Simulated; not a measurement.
# Fe2Cl4, PBE +U: a self-consistent calculation at fixed positions

Program: an electronic-structure code (development build), plane waves with its own PAW datasets. The cell matches entry 9016726 of the Crystallography Open Database, at 1.023 times its volume per atom.

## Input

Lengths are in Å, energies in eV and positions fractional. Keys for the starting density, mixing and convergence are left out.

```yaml
crystal:
  lattice:
    - [7.23262, 0.0, 0.0]
    - [-1.808155, 3.131821, 0.0]
    - [0.0, -2.087877, 5.797109]
  atoms:
    - { symbol: Fe, position: [0.0, 0.0, 0.0], spin: 4.0 }
    - { symbol: Fe, position: [0.5, 0.0, 0.0], spin: -4.0 }
    - { symbol: Cl, position: [0.293365, 0.17347, 0.7602] }
    - { symbol: Cl, position: [0.793365, 0.17347, 0.7602] }
    - { symbol: Cl, position: [0.206635, 0.82653, 0.2398] }
    - { symbol: Cl, position: [0.706635, 0.82653, 0.2398] }
kpoints:
  mp_grid: { grid: [3, 6, 3], shift: [0.0, 0.5, 0.5] }
magnetization:
  spin_polarized: true
scf:
  occupations: { method: fermi_dirac }
hamiltonian:
  pseudopotentials: { kind: paw }
  xc: pbe
  hubbard:
    projectors: all-electron-ortho-atomic
    sites: [{ species: Fe, l: d, u_eff: 5.28 }]
    double_counting: amf
basis:
  ecutwfc: 420
```

## Result

- Free energy: -13290.3304 eV per cell, -2215.0551 eV per atom (its zero depends on the PAW datasets)
- Energy extrapolated to zero smearing: -13290.3304 eV per cell
- Valence electrons: 60
- k-points at the start of the run: 27
- Spin: collinear, with every site's spin moment under 0.01 μB

Electrons near each atom are the smooth valence density's integral over a sphere (radii in Å: Fe 1.40, Cl 1.28). The spheres may overlap, only waves up to 11 Å⁻¹ are summed, and the values aren't ionic charges.

| Atom | Electrons |
|---|---|
| Fe 1 | 15.02 |
| Fe 2 | 15.02 |
| Cl 3 | 6.25 |
| Cl 4 | 6.25 |
| Cl 5 | 6.25 |
| Cl 6 | 6.25 |

Long-wave Fourier components of the smooth valence density, as its integral over the cell times exp(-iG·r), in electrons:

| h k l | d, Å | Re | Im |
|---|---|---|---|
| 0 0 1 | 5.797 | 29.9 | 0.00 |
| 0 1 -1 | 3.082 | 10.4 | 0.00 |
| 2 -1 0 | 3.082 | 10.4 | 0.00 |
| 2 0 0 | 3.082 | 10.4 | 0.00 |
| 2 -1 1 | 2.946 | 28.6 | 0.00 |
| 0 1 0 | 2.946 | 28.5 | 0.00 |
| 2 0 -1 | 2.946 | 28.5 | 0.00 |
| 0 0 2 | 2.899 | 9.01 | 0.00 |
| 0 1 -2 | 2.541 | 14.1 | 0.00 |
| 2 -1 -1 | 2.541 | 14.2 | 0.00 |
| 2 0 1 | 2.541 | 14.2 | 0.00 |
| 0 1 1 | 2.327 | 27.2 | 0.00 |
| 2 -1 2 | 2.327 | 27.1 | 0.00 |
| 2 0 -2 | 2.327 | 27.2 | 0.00 |

This state isn't known to be the ground state.
